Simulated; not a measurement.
# Ge4Hf4O16, a composed functional: a self-consistent calculation at fixed positions

Program: an electronic-structure code (development build), plane waves with its own PAW datasets. The cell is disordered. It was generated, and needn't be a real material.

## Input

Lengths are in Å, energies in eV and positions fractional. Keys for the starting density, mixing and convergence are left out.

```yaml
crystal:
  lattice:
    - [6.509055, -0.099468, 0.272314]
    - [-0.135735, 6.606509, -1.336336]
    - [-0.549658, 0.840272, 6.4453]
  atoms:
    - { symbol: Ge, position: [0.173491, 0.231258, 0.259464] }
    - { symbol: Ge, position: [0.298864, 0.57931, 0.188007] }
    - { symbol: Ge, position: [0.073733, 0.905841, 0.538128] }
    - { symbol: Ge, position: [0.798195, 0.199139, 0.0955] }
    - { symbol: Hf, position: [0.873859, 0.634182, 0.066793] }
    - { symbol: Hf, position: [0.217945, 0.241032, 0.819491] }
    - { symbol: Hf, position: [0.617902, 0.402174, 0.578794] }
    - { symbol: Hf, position: [0.558924, 0.898313, 0.802652] }
    - { symbol: O, position: [0.913847, 0.669949, 0.68519] }
    - { symbol: O, position: [0.133387, 0.793316, 0.836779] }
    - { symbol: O, position: [0.0074, 0.441152, 0.576474] }
    - { symbol: O, position: [0.547387, 0.799001, 0.169409] }
    - { symbol: O, position: [0.9424, 0.187497, 0.481118] }
    - { symbol: O, position: [0.280853, 0.664602, 0.510515] }
    - { symbol: O, position: [0.855123, 0.956894, 0.290017] }
    - { symbol: O, position: [0.368368, 0.862111, 0.361187] }
    - { symbol: O, position: [0.304974, 0.602184, 0.771104] }
    - { symbol: O, position: [0.580221, 0.421846, 0.191782] }
    - { symbol: O, position: [0.368469, 0.105721, 0.489258] }
    - { symbol: O, position: [0.844062, 0.144819, 0.726981] }
    - { symbol: O, position: [0.006025, 0.978397, 0.986938] }
    - { symbol: O, position: [0.637562, 0.803532, 0.43289] }
    - { symbol: O, position: [0.507725, 0.536368, 0.943329] }
    - { symbol: O, position: [0.136053, 0.901889, 0.214607] }
kpoints:
  mp_grid: { grid: [3, 3, 3], shift: [0.0, 0.0, 0.5] }
magnetization:
  spin_polarized: false
scf:
  occupations: { method: fermi_dirac, width: 0.0141 }
  lower_state_search: "off"
hamiltonian:
  pseudopotentials: { kind: paw }
  xc: { exchange: rpbe, correlation: pbe }
basis:
  ecutwfc: 420
```

## Result

- Free energy: -89199.4587 eV per cell, -3716.6441 eV per atom (its zero depends on the PAW datasets)
- Energy extrapolated to zero smearing: -89199.4531 eV per cell
- Valence electrons: 256
- k-points at the start of the run: 14
- Spin: not polarised

Electrons near each atom are the smooth valence density's integral over a sphere (radii in Å: Ge 1.40, Hf 1.40, O 0.95). The spheres may overlap, only waves up to 11 Å⁻¹ are summed, and the values aren't ionic charges.

| Atom | Electrons |
|---|---|
| Ge 1 | 12.95 |
| Ge 2 | 13.04 |
| Ge 3 | 13.05 |
| Ge 4 | 12.88 |
| Hf 5 | 23.57 |
| Hf 6 | 23.62 |
| Hf 7 | 23.43 |
| Hf 8 | 23.54 |
| O 9 | 5.50 |
| O 10 | 5.48 |
| O 11 | 5.44 |
| O 12 | 5.51 |
| O 13 | 5.53 |
| O 14 | 5.53 |
| O 15 | 5.52 |
| O 16 | 5.50 |
| O 17 | 5.49 |
| O 18 | 5.57 |
| O 19 | 5.54 |
| O 20 | 5.52 |
| O 21 | 5.54 |
| O 22 | 5.41 |
| O 23 | 5.54 |
| O 24 | 5.55 |

Long-wave Fourier components of the smooth valence density, as the integral over the cell of the density times exp(-iG·r), in electrons:

| h k l | d, Å | Re | Im |
|---|---|---|---|
| 0 1 0 | 6.719 | -1.08 | 5.42 |
| 1 0 0 | 6.502 | 4.31 | -3.80 |
| 0 0 1 | 6.500 | 6.13 | 14.1 |
| 0 1 -1 | 4.844 | -13.7 | 4.11 |
| 1 -1 0 | 4.785 | 21.4 | 0.81 |
| 1 0 -1 | 4.711 | 7.59 | 22.0 |
| 1 1 0 | 4.567 | 3.81 | -14.4 |
| 0 1 1 | 4.516 | 3.86 | 18.5 |
| 1 0 1 | 4.491 | 12.1 | -7.63 |
| 1 1 -1 | 3.889 | -29.0 | 24.6 |
| 1 -1 1 | 3.881 | 5.54 | 11.5 |
| 1 -1 -1 | 3.827 | 4.86 | 15.5 |
| 1 1 1 | 3.602 | -27.1 | -11.4 |
| 0 2 0 | 3.359 | -16.3 | 7.77 |

This state isn't known to be the ground state.
